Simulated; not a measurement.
# Pb8Sr3Al8, r2SCAN: a self-consistent calculation at fixed positions

Program: an electronic-structure code (development build), plane waves with its own PAW datasets. The cell is a crystal's, with a point defect. It was generated, and needn't be a real material.

## Input

Lengths are in Å, energies in eV and positions fractional. Keys for the starting density, mixing and convergence are left out.

```yaml
crystal:
  lattice:
    - [2.200128, 6.68741, 5.593994]
    - [8.93521, -0.024296, -0.024636]
    - [2.243181, 2.230176, -5.612396]
  atoms:
    - { symbol: Pb, position: [0.187709, 0.087624, 0.448703] }
    - { symbol: Pb, position: [0.185841, 0.582536, 0.439227] }
    - { symbol: Pb, position: [0.696318, 0.347481, 0.940294] }
    - { symbol: Pb, position: [0.697514, 0.837498, 0.938997] }
    - { symbol: Pb, position: [0.311805, 0.15457, 0.050566] }
    - { symbol: Pb, position: [0.310013, 0.657059, 0.070321] }
    - { symbol: Pb, position: [0.804761, 0.404573, 0.573399] }
    - { symbol: Pb, position: [0.795943, 0.909108, 0.55377] }
    - { symbol: Sr, position: [0.001555, 0.998155, 0.991193] }
    - { symbol: Sr, position: [0.99573, 0.503687, 0.992189] }
    - { symbol: Sr, position: [0.495657, 0.766642, 0.494637] }
    - { symbol: Al, position: [0.379644, 0.429467, 0.892768] }
    - { symbol: Al, position: [0.373321, 0.933911, 0.888364] }
    - { symbol: Al, position: [0.873421, 0.17998, 0.36367] }
    - { symbol: Al, position: [0.874346, 0.690173, 0.374476] }
    - { symbol: Al, position: [0.130912, 0.315365, 0.626294] }
    - { symbol: Al, position: [0.122124, 0.811246, 0.633868] }
    - { symbol: Al, position: [0.631168, 0.055506, 0.137336] }
    - { symbol: Al, position: [0.619473, 0.572432, 0.122277] }
kpoints:
  mp_grid: { grid: [2, 3, 3], shift: [0.5, 0.0, 0.5] }
magnetization:
  spin_polarized: false
scf:
  occupations: { method: gaussian, width: 0.1718 }
  lower_state_search: "off"
hamiltonian:
  pseudopotentials: { kind: paw }
  xc: r2scan
basis:
  ecutwfc: 500
```

## Result

- Free energy: -110349.4146 eV per cell, -5807.8639 eV per atom (its zero depends on the PAW datasets)
- Energy extrapolated to zero smearing: -110349.3517 eV per cell
- Valence electrons: 166
- k-points at the start of the run: 9
- Spin: not polarised

Electrons near each atom are the smooth valence density's integral over a sphere (radii in Å: Pb 1.40, Sr 1.40, Al 1.40). The spheres may overlap, only waves up to 11 Å⁻¹ are summed, and the values aren't ionic charges.

| Atom | Electrons |
|---|---|
| Pb 1 | 12.44 |
| Pb 2 | 12.46 |
| Pb 3 | 12.48 |
| Pb 4 | 12.48 |
| Pb 5 | 12.50 |
| Pb 6 | 12.47 |
| Pb 7 | 12.40 |
| Pb 8 | 12.52 |
| Sr 9 | 8.08 |
| Sr 10 | 8.08 |
| Sr 11 | 8.09 |
| Al 12 | 2.15 |
| Al 13 | 2.27 |
| Al 14 | 2.22 |
| Al 15 | 2.25 |
| Al 16 | 2.28 |
| Al 17 | 2.19 |
| Al 18 | 2.24 |
| Al 19 | 2.22 |

Long-wave Fourier components of the smooth valence density, as its integral over the cell times exp(-iG·r), in electrons:

| h k l | d, Å | Re | Im |
|---|---|---|---|
| 1 0 0 | 8.292 | 8.57 | 1.09 |
| 0 1 0 | 7.878 | 0.64 | 9.03 |
| 1 1 0 | 7.019 | -1.73 | -8.74 |
| 0 1 1 | 5.975 | 0.55 | -7.17 |
| 0 0 1 | 5.735 | 7.87 | 1.19 |
| 1 0 -1 | 5.605 | 9.48 | -1.04 |
| 1 -1 -1 | 5.013 | -1.31 | -9.83 |
| 1 -1 0 | 4.938 | -0.69 | 6.92 |
| 1 1 1 | 4.698 | 3.01 | 4.60 |
| 2 1 0 | 4.320 | 0.61 | 6.17 |
| 1 1 -1 | 4.222 | -1.05 | 6.07 |
| 0 2 1 | 4.158 | -38.2 | -1.69 |
| 1 0 1 | 4.150 | -33.9 | 1.47 |
| 2 0 0 | 4.146 | -40.6 | -0.39 |

This state isn't known to be the ground state.
